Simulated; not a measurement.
# GdGa12, r2SCAN: a self-consistent calculation at fixed positions

Program: an electronic-structure code (development build), plane waves with its own PAW datasets. The cell is a known structure type with other elements put in, at an estimated volume. It was generated, and needn't be a real material.

## Input

Lengths are in Å, energies in eV and positions fractional. Keys for the starting density, mixing and convergence are left out.

```yaml
crystal:
  lattice:
    - [0.0, 0.0, 5.275494]
    - [4.756991, -4.756991, 2.637747]
    - [4.756991, 4.756991, -2.637747]
  atoms:
    - { symbol: Gd, position: [0.0, 0.0, 0.0] }
    - { symbol: Ga, position: [0.0, 0.36, 0.36] }
    - { symbol: Ga, position: [0.36, 0.64, 0.36] }
    - { symbol: Ga, position: [0.0, 0.64, 0.64] }
    - { symbol: Ga, position: [0.64, 0.36, 0.64] }
    - { symbol: Ga, position: [0.5, 0.78, 0.78] }
    - { symbol: Ga, position: [0.28, 0.22, 0.78] }
    - { symbol: Ga, position: [0.5, 0.22, 0.22] }
    - { symbol: Ga, position: [0.72, 0.78, 0.22] }
    - { symbol: Ga, position: [0.5, 0.0, 0.5] }
    - { symbol: Ga, position: [0.5, 0.5, 0.0] }
    - { symbol: Ga, position: [0.0, 0.0, 0.5] }
    - { symbol: Ga, position: [0.0, 0.5, 0.0] }
kpoints:
  mp_grid: { grid: [4, 3, 3], shift: [0.5, 0.5, 0.5] }
magnetization:
  spin_polarized: false
scf:
  occupations: { method: fermi_dirac }
  lower_state_search: standard
hamiltonian:
  pseudopotentials: { kind: paw }
  xc: r2scan
basis:
  ecutwfc: 500
```

## Result

- Free energy: -54821.8196 eV per cell, -4217.0630 eV per atom (its zero depends on the PAW datasets)
- Energy extrapolated to zero smearing: -54821.7081 eV per cell
- Valence electrons: 174
- k-points at the start of the run: 12
- Spin: not polarised

Electrons near each atom are the smooth valence density's integral over a sphere (radii in Å: Gd 1.40, Ga 1.40). The spheres may overlap, only waves up to 11 Å⁻¹ are summed, and the values aren't ionic charges.

| Atom | Electrons |
|---|---|
| Gd 1 | 15.74 |
| Ga 2 | 11.94 |
| Ga 3 | 11.94 |
| Ga 4 | 11.94 |
| Ga 5 | 11.94 |
| Ga 6 | 12.00 |
| Ga 7 | 12.00 |
| Ga 8 | 12.00 |
| Ga 9 | 12.00 |
| Ga 10 | 12.10 |
| Ga 11 | 12.10 |
| Ga 12 | 12.11 |
| Ga 13 | 12.11 |

Long-wave Fourier components of the smooth valence density, as its integral over the cell times exp(-iG·r), in electrons:

| h k l | d, Å | Re | Im |
|---|---|---|---|
| 0 0 1 | 6.727 | -5.68 | 0.00 |
| 0 1 0 | 6.727 | -5.68 | 0.00 |
| 0 1 1 | 4.757 | -10.6 | 0.00 |
| 0 1 -1 | 4.757 | -10.6 | 0.00 |
| 1 0 0 | 4.614 | -4.25 | 0.00 |
| 1 0 -1 | 4.614 | -4.23 | 0.00 |
| 1 1 0 | 4.614 | -4.23 | 0.00 |
| 1 1 -1 | 4.614 | -4.28 | 0.00 |
| 0 0 2 | 3.364 | 6.99 | 0.00 |
| 0 2 0 | 3.364 | 6.99 | 0.00 |
| 1 0 1 | 3.312 | 9.74 | 0.00 |
| 1 0 -2 | 3.312 | 9.76 | 0.00 |
| 1 1 1 | 3.312 | 9.75 | 0.00 |
| 1 1 -2 | 3.312 | 9.75 | 0.00 |

This state isn't known to be the ground state.
